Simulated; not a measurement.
# AsPd, r2SCAN: a self-consistent calculation at fixed positions

Program: an electronic-structure code (development build), plane waves with its own PAW datasets. The system is an isolated atom, molecule or cluster in a periodic box.

## Input

Lengths are in Å, energies in eV and positions fractional. Keys for the starting density, mixing and convergence are left out.

```yaml
crystal:
  lattice:
    - [12.567693, 0.0, 0.0]
    - [0.0, 12.17273, 0.0]
    - [0.0, 0.0, 10.474107]
  atoms:
    - { symbol: As, position: [0.243149, 0.877177, 0.78807] }
    - { symbol: Pd, position: [0.35828, 0.138921, 0.791755] }
kpoints:
  mp_grid: { grid: [1, 1, 1], shift: [0.0, 0.0, 0.0] }
magnetization:
  spin_polarized: false
scf:
  occupations: { method: methfessel_paxton, width: 0.2251 }
  lower_state_search: "off"
hamiltonian:
  pseudopotentials: { kind: paw }
  xc: r2scan
basis:
  ecutwfc: 500
```

## Result

- Free energy: -11842.2434 eV per cell, -5921.1217 eV per atom (its zero depends on the PAW datasets)
- Energy extrapolated to zero smearing: -11842.2112 eV per cell
- Valence electrons: 33
- k-points at the start of the run: 1
- Spin: not polarised

Electrons near each atom are the smooth valence density's integral over a sphere (radii in Å: As 1.40, Pd 1.40). The spheres may overlap, only waves up to 11 Å⁻¹ are summed, and the values aren't ionic charges.

| Atom | Electrons |
|---|---|
| As 1 | 13.45 |
| Pd 2 | 16.90 |

Long-wave Fourier components of the smooth valence density, as its integral over the cell times exp(-iG·r), in electrons:

| h k l | d, Å | Re | Im |
|---|---|---|---|
| 1 0 0 | 12.568 | -10.3 | -28.2 |
| 0 1 0 | 12.173 | 21.7 | -3.12 |
| 0 0 1 | 10.474 | 7.89 | 30.7 |
| 1 1 0 | 8.744 | -6.66 | -10.1 |
| 1 -1 0 | 8.744 | -6.23 | -27.2 |
| 1 0 1 | 8.046 | 23.7 | -16.3 |
| 1 0 -1 | 8.046 | -28.8 | 2.89 |
| 0 1 1 | 7.939 | 8.07 | 19.2 |
| 0 1 -1 | 7.939 | 2.30 | -21.2 |
| 1 1 1 | 6.712 | 7.55 | -8.48 |
| 1 1 -1 | 6.712 | -11.3 | 3.86 |
| 1 -1 1 | 6.712 | 24.0 | -12.4 |
| 1 -1 -1 | 6.712 | -26.7 | -0.75 |
| 2 0 0 | 6.284 | -16.8 | 14.6 |

This state isn't known to be the ground state.
